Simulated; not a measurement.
# YKS2, r2SCAN: a self-consistent calculation at fixed positions

Program: an electronic-structure code (development build), plane waves with its own PAW datasets. The cell is disordered. It was generated, and needn't be a real material.

## Input

Lengths are in Å, energies in eV and positions fractional. Keys for the starting density, mixing and convergence are left out.

```yaml
crystal:
  lattice:
    - [4.739903, 0.825685, 0.501791]
    - [0.529949, 4.814737, -0.823603]
    - [0.267691, 0.554378, 4.782767]
  atoms:
    - { symbol: "Y", position: [0.044114, 0.501589, 0.143425] }
    - { symbol: K, position: [0.5582, 0.182454, 0.534177] }
    - { symbol: S, position: [0.100139, 0.891157, 0.721595] }
    - { symbol: S, position: [0.514855, 0.753144, 0.943767] }
kpoints:
  mp_grid: { grid: [4, 4, 4], shift: [0.0, 0.0, 0.5] }
magnetization:
  spin_polarized: false
scf:
  occupations: { method: fermi_dirac }
  lower_state_search: "off"
hamiltonian:
  pseudopotentials: { kind: paw }
  xc: r2scan
basis:
  ecutwfc: 500
```

## Result

- Free energy: -7216.2516 eV per cell, -1804.0629 eV per atom (its zero depends on the PAW datasets)
- Energy extrapolated to zero smearing: -7216.2332 eV per cell
- Valence electrons: 32
- k-points at the start of the run: 32
- Spin: not polarised

Electrons near each atom are the smooth valence density's integral over a sphere (radii in Å: Y 1.40, K 1.40, S 1.32). The spheres may overlap, only waves up to 11 Å⁻¹ are summed, and the values aren't ionic charges.

| Atom | Electrons |
|---|---|
| Y 1 | 8.69 |
| K 2 | 7.92 |
| S 3 | 5.29 |
| S 4 | 5.29 |

Long-wave Fourier components of the smooth valence density, as the integral over the cell of the density times exp(-iG·r), in electrons:

| h k l | d, Å | Re | Im |
|---|---|---|---|
| 0 1 0 | 4.728 | -1.22 | 1.34 |
| 0 0 1 | 4.723 | 1.50 | 1.44 |
| 1 0 0 | 4.586 | 0.01 | -1.71 |
| 1 1 0 | 3.849 | -3.26 | 4.46 |
| 1 0 1 | 3.669 | 5.34 | -6.53 |
| 0 1 -1 | 3.517 | -4.67 | 0.07 |
| 0 1 1 | 3.189 | -7.71 | 14.3 |
| 1 1 1 | 3.116 | -2.86 | -0.10 |
| 1 0 -1 | 3.009 | 5.04 | 1.58 |
| 1 -1 0 | 2.923 | -7.45 | -2.10 |
| 1 1 -1 | 2.867 | -4.14 | -12.1 |
| 1 -1 1 | 2.721 | 3.47 | 9.76 |
| 1 2 0 | 2.377 | 9.72 | 1.43 |
| 0 2 0 | 2.364 | 0.24 | -1.65 |

This state isn't known to be the ground state.
